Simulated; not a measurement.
# NiBaAg2N5, a composed functional: a self-consistent calculation at fixed positions

Program: an electronic-structure code (development build), plane waves with its own PAW datasets. The cell is a known structure type with other elements put in, at an estimated volume. It was generated, and needn't be a real material.

## Input

Lengths are in Å, energies in eV and positions fractional. Keys for the starting density, mixing and convergence are left out.

```yaml
crystal:
  lattice:
    - [0.0, 5.643536, 0.0]
    - [3.680948, 0.0, 0.0]
    - [1.840474, 2.821768, -5.54964]
  atoms:
    - { symbol: Ni, position: [0.5, 0.5, 0.0] }
    - { symbol: Ba, position: [0.0, 0.0, 0.0] }
    - { symbol: Ag, position: [0.7028, 0.2028, 0.5944] }
    - { symbol: Ag, position: [0.2972, 0.7972, 0.4056] }
    - { symbol: "N", position: [0.086, 0.325, 0.35] }
    - { symbol: "N", position: [0.564, 0.325, 0.35] }
    - { symbol: "N", position: [0.914, 0.675, 0.65] }
    - { symbol: "N", position: [0.436, 0.675, 0.65] }
    - { symbol: "N", position: [0.5, 0.0, 0.0] }
kpoints:
  mp_grid: { grid: [4, 5, 3], shift: [0.5, 0.5, 0.5] }
magnetization:
  spin_polarized: false
scf:
  occupations: { method: cold, width: 0.1979 }
  lower_state_search: "off"
hamiltonian:
  pseudopotentials: { kind: paw }
  xc: { exchange: r2scan, correlation: pbesol }
basis:
  ecutwfc: 500
```

## Result

- Free energy: -28966.6724 eV per cell, -3218.5192 eV per atom (its zero depends on the PAW datasets)
- Energy extrapolated to zero smearing: -28966.6739 eV per cell
- Valence electrons: 91
- k-points at the start of the run: 30
- Spin: not polarised

Electrons near each atom are the smooth valence density's integral over a sphere (radii in Å: Ni 1.38, Ba 1.40, Ag 1.40, N 1.02). The spheres may overlap, only waves up to 11 Å⁻¹ are summed, and the values aren't ionic charges.

| Atom | Electrons |
|---|---|
| Ni 1 | 18.13 |
| Ba 2 | 7.38 |
| Ag 3 | 18.46 |
| Ag 4 | 18.46 |
| N 5 | 4.61 |
| N 6 | 4.61 |
| N 7 | 4.61 |
| N 8 | 4.61 |
| N 9 | 4.90 |

Long-wave Fourier components of the smooth valence density, as its integral over the cell times exp(-iG·r), in electrons:

| h k l | d, Å | Re | Im |
|---|---|---|---|
| 0 0 1 | 5.550 | -10.2 | 0.00 |
| 1 0 0 | 5.031 | -23.9 | 0.00 |
| 1 0 1 | 5.031 | -23.9 | 0.00 |
| 0 1 0 | 3.494 | -5.06 | 0.00 |
| 0 1 1 | 3.494 | -5.05 | 0.00 |
| 1 0 -1 | 3.094 | 7.16 | 0.00 |
| 1 0 2 | 3.094 | 7.16 | 0.00 |
| 1 1 1 | 3.083 | -10.8 | 0.00 |
| 1 -1 0 | 3.083 | -10.8 | 0.00 |
| 2 0 1 | 2.822 | 30.6 | 0.00 |
| 0 0 2 | 2.775 | 24.1 | 0.00 |
| 1 1 0 | 2.695 | 31.0 | 0.00 |
| 1 1 2 | 2.695 | 31.0 | 0.00 |
| 1 -1 1 | 2.695 | 31.0 | 0.00 |

This state isn't known to be the ground state.
